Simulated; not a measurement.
# Te9Hf2, PBE: a self-consistent calculation at fixed positions

Program: an electronic-structure code (development build), plane waves with its own PAW datasets. The cell is a crystal's, with a point defect. It was generated, and needn't be a real material.

## Input

Lengths are in Å, energies in eV and positions fractional. Keys for the starting density, mixing and convergence are left out.

```yaml
crystal:
  lattice:
    - [3.960847, -0.005734, -0.020357]
    - [1.990877, -7.175423, -0.047399]
    - [0.070327, -0.070526, -13.428338]
  atoms:
    - { symbol: Te, position: [0.648365, 0.707767, 0.750167] }
    - { symbol: Te, position: [0.318495, 0.314084, 0.261394] }
    - { symbol: Te, position: [0.273089, 0.594916, 0.571238] }
    - { symbol: Te, position: [0.755319, 0.431775, 0.072622] }
    - { symbol: Te, position: [0.845171, 0.353175, 0.420879] }
    - { symbol: Te, position: [0.205514, 0.56301, 0.936659] }
    - { symbol: Hf, position: [0.295095, 0.385667, 0.74809] }
    - { symbol: Hf, position: [0.646415, 0.637626, 0.261442] }
    - { symbol: Te, position: [0.914703, 0.137226, 0.85527] }
    - { symbol: Te, position: [0.103291, 0.851553, 0.336412] }
    - { symbol: Te, position: [0.083303, 0.823017, 0.140814] }
kpoints:
  mp_grid: { grid: [5, 3, 2], shift: [0.0, 0.0, 0.0] }
magnetization:
  spin_polarized: false
scf:
  occupations: { method: fermi_dirac }
  lower_state_search: "off"
hamiltonian:
  pseudopotentials: { kind: paw }
  xc: pbe
basis:
  ecutwfc: 420
```

## Result

- Free energy: -94264.1456 eV per cell, -8569.4678 eV per atom (its zero depends on the PAW datasets)
- Energy extrapolated to zero smearing: -94264.1025 eV per cell
- Valence electrons: 196
- k-points at the start of the run: 16
- Spin: not polarised

Electrons near each atom are the smooth valence density's integral over a sphere (radii in Å: Te 1.40, Hf 1.40). The spheres may overlap, only waves up to 11 Å⁻¹ are summed, and the values aren't ionic charges.

| Atom | Electrons |
|---|---|
| Te 1 | 14.03 |
| Te 2 | 14.12 |
| Te 3 | 14.05 |
| Te 4 | 14.10 |
| Te 5 | 14.05 |
| Te 6 | 14.10 |
| Hf 7 | 23.80 |
| Hf 8 | 24.16 |
| Te 9 | 14.06 |
| Te 10 | 14.34 |
| Te 11 | 14.21 |

Long-wave Fourier components of the smooth valence density, as its integral over the cell times exp(-iG·r), in electrons:

| h k l | d, Å | Re | Im |
|---|---|---|---|
| 0 0 1 | 13.427 | 8.74 | -14.4 |
| 0 1 0 | 7.172 | -65.2 | 12.8 |
| 0 0 2 | 6.714 | -52.8 | 17.0 |
| 0 1 1 | 6.354 | 22.7 | -7.88 |
| 0 1 -1 | 6.299 | -19.6 | 3.46 |
| 0 1 2 | 4.927 | 23.0 | 1.06 |
| 0 1 -2 | 4.876 | -11.0 | -17.9 |
| 0 0 3 | 4.476 | 0.98 | -3.11 |
| 1 1 0 | 3.821 | 20.6 | 2.18 |
| 1 0 0 | 3.815 | 7.58 | -12.4 |
| 0 1 3 | 3.815 | -33.6 | 7.80 |
| 0 1 -3 | 3.779 | 10.1 | 9.29 |
| 1 1 1 | 3.687 | -24.1 | -7.67 |
| 1 0 1 | 3.677 | 26.6 | -0.33 |

This state isn't known to be the ground state.
